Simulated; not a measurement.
# Cu2O4N4, a composed functional: a self-consistent calculation at fixed positions

Program: an electronic-structure code (development build), plane waves with its own PAW datasets. The cell is a known structure type with other elements put in, then strained and with its atoms displaced. It was generated, and needn't be a real material.

## Input

Lengths are in Å, energies in eV and positions fractional. Keys for the starting density, mixing and convergence are left out.

```yaml
crystal:
  lattice:
    - [3.091741, -0.003514, -0.003135]
    - [1.552185, -5.510865, -0.035751]
    - [0.005591, -0.033925, -5.532104]
  atoms:
    - { symbol: Cu, position: [0.217529, 0.623845, 0.7481] }
    - { symbol: Cu, position: [0.828231, 0.357519, 0.254856] }
    - { symbol: O, position: [0.560606, 0.880475, 0.758098] }
    - { symbol: O, position: [0.425772, 0.108381, 0.243366] }
    - { symbol: O, position: [0.791234, 0.390847, 0.799095] }
    - { symbol: O, position: [0.199743, 0.599815, 0.299704] }
    - { symbol: "N", position: [0.510085, 0.999546, 0.596699] }
    - { symbol: "N", position: [0.473684, 0.007739, 0.074781] }
    - { symbol: "N", position: [0.903001, 0.20281, 0.812802] }
    - { symbol: "N", position: [0.106544, 0.788365, 0.312842] }
kpoints:
  mp_grid: { grid: [6, 3, 3], shift: [0.0, 0.0, 0.5] }
magnetization:
  spin_polarized: false
scf:
  occupations: { method: gaussian, width: 0.0634 }
  lower_state_search: "off"
hamiltonian:
  pseudopotentials: { kind: paw }
  xc: { exchange: { b88: 0.58, slater: 0.42 }, correlation: vwn5 }
basis:
  ecutwfc: 420
```

## Result

- Free energy: -17021.8896 eV per cell, -1702.1890 eV per atom (its zero depends on the PAW datasets)
- Energy extrapolated to zero smearing: -17021.8836 eV per cell
- Valence electrons: 82
- k-points at the start of the run: 28
- Spin: not polarised

Electrons near each atom are the smooth valence density's integral over a sphere (radii in Å: Cu 1.40, O 0.95, N 1.02). The spheres may overlap, only waves up to 11 Å⁻¹ are summed, and the values aren't ionic charges.

| Atom | Electrons |
|---|---|
| Cu 1 | 18.71 |
| Cu 2 | 18.66 |
| O 3 | 6.36 |
| O 4 | 6.38 |
| O 5 | 6.54 |
| O 6 | 6.51 |
| N 7 | 5.89 |
| N 8 | 5.97 |
| N 9 | 6.25 |
| N 10 | 6.22 |

Long-wave Fourier components of the smooth valence density, as its integral over the cell times exp(-iG·r), in electrons:

| h k l | d, Å | Re | Im |
|---|---|---|---|
| 0 0 1 | 5.532 | 0.04 | 0.52 |
| 0 1 0 | 5.509 | -12.3 | -1.46 |
| 0 1 1 | 3.928 | -16.6 | -5.19 |
| 0 1 -1 | 3.880 | 18.9 | -3.52 |
| 1 1 0 | 2.978 | 7.23 | -1.82 |
| 1 0 0 | 2.975 | 3.26 | -2.16 |
| 0 0 2 | 2.766 | -44.0 | 4.66 |
| 0 2 0 | 2.754 | 1.54 | -0.68 |
| 1 1 1 | 2.628 | -12.6 | -1.57 |
| 1 0 -1 | 2.622 | -12.4 | 7.13 |
| 1 0 1 | 2.619 | 10.9 | -1.41 |
| 1 1 -1 | 2.617 | 11.2 | -6.14 |
| 0 1 2 | 2.484 | 19.1 | -6.26 |
| 0 2 1 | 2.478 | 15.1 | 3.40 |

This state isn't known to be the ground state.
